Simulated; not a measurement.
# P2Rb2H4O8, PBE: a self-consistent calculation at fixed positions

Program: an electronic-structure code (development build), plane waves with its own PAW datasets. The cell is strained, with displaced atoms. It was generated, and needn't be a real material.

## Input

Lengths are in Å, energies in eV and positions fractional. Keys for the starting density, mixing and convergence are left out.

```yaml
crystal:
  lattice:
    - [6.183377, 0.058789, 4.590121]
    - [0.055213, 6.197432, 0.005317]
    - [-1.578046, -0.010177, 4.578797]
  atoms:
    - { symbol: P, position: [0.244667, 0.745094, 0.299207] }
    - { symbol: P, position: [0.75285, 0.253435, 0.712569] }
    - { symbol: Rb, position: [0.26238, 0.246323, 0.783422] }
    - { symbol: Rb, position: [0.735898, 0.756346, 0.206164] }
    - { symbol: H, position: [0.412771, 0.755768, 0.788681] }
    - { symbol: H, position: [0.585459, 0.24927, 0.212185] }
    - { symbol: O, position: [0.391825, 0.758692, 0.00436] }
    - { symbol: O, position: [0.601962, 0.247518, 0.001535] }
    - { symbol: O, position: [0.337343, 0.750573, 0.523999] }
    - { symbol: O, position: [0.671246, 0.252431, 0.467478] }
    - { symbol: H, position: [0.006484, 0.495479, 0.491277] }
    - { symbol: H, position: [0.997215, 0.991883, 0.512117] }
    - { symbol: O, position: [0.127692, 0.549656, 0.284638] }
    - { symbol: O, position: [0.869212, 0.047278, 0.714739] }
    - { symbol: O, position: [0.86702, 0.455376, 0.712981] }
    - { symbol: O, position: [0.128859, 0.948959, 0.291102] }
kpoints:
  mp_grid: { grid: [3, 3, 4], shift: [0.0, 0.0, 0.0] }
magnetization:
  spin_polarized: false
scf:
  occupations: { method: tetrahedron }
  lower_state_search: "off"
hamiltonian:
  pseudopotentials: { kind: paw }
  xc: pbe
basis:
  ecutwfc: 420
```

## Result

- Free energy: -12657.2136 eV per cell, -791.0759 eV per atom (its zero depends on the PAW datasets)
- Valence electrons: 80
- k-points at the start of the run: 19
- Spin: not polarised

Electrons near each atom are the smooth valence density's integral over a sphere (radii in Å: P 1.39, Rb 1.40, H 0.66, O 0.95). The spheres may overlap, only waves up to 11 Å⁻¹ are summed, and the values aren't ionic charges.

| Atom | Electrons |
|---|---|
| P 1 | 10.17 |
| P 2 | 9.97 |
| Rb 3 | 7.44 |
| Rb 4 | 7.45 |
| H 5 | 0.94 |
| H 6 | 0.98 |
| O 7 | 6.07 |
| O 8 | 6.08 |
| O 9 | 5.95 |
| O 10 | 5.92 |
| H 11 | 0.75 |
| H 12 | 0.77 |
| O 13 | 5.96 |
| O 14 | 5.95 |
| O 15 | 5.92 |
| O 16 | 5.94 |

Long-wave Fourier components of the smooth valence density, as its integral over the cell times exp(-iG·r), in electrons:

| h k l | d, Å | Re | Im |
|---|---|---|---|
| 1 0 0 | 7.341 | 0.17 | 0.16 |
| 0 1 0 | 6.197 | 0.62 | 0.31 |
| 1 1 0 | 4.776 | 14.7 | -0.06 |
| 1 -1 0 | 4.695 | -15.3 | -0.29 |
| 0 0 1 | 4.617 | -4.43 | -0.30 |
| 1 0 1 | 4.581 | -15.2 | 0.50 |
| 0 1 -1 | 3.719 | -17.2 | -0.01 |
| 1 1 1 | 3.687 | -2.00 | -0.02 |
| 0 1 1 | 3.686 | 17.8 | 0.09 |
| 1 -1 1 | 3.681 | 2.09 | 0.63 |
| 2 0 0 | 3.670 | -16.8 | 0.16 |
| 1 0 -1 | 3.465 | -1.31 | 0.12 |
| 2 0 1 | 3.420 | -17.7 | -0.49 |
| 2 1 0 | 3.182 | -10.9 | 0.50 |

This state isn't known to be the ground state.
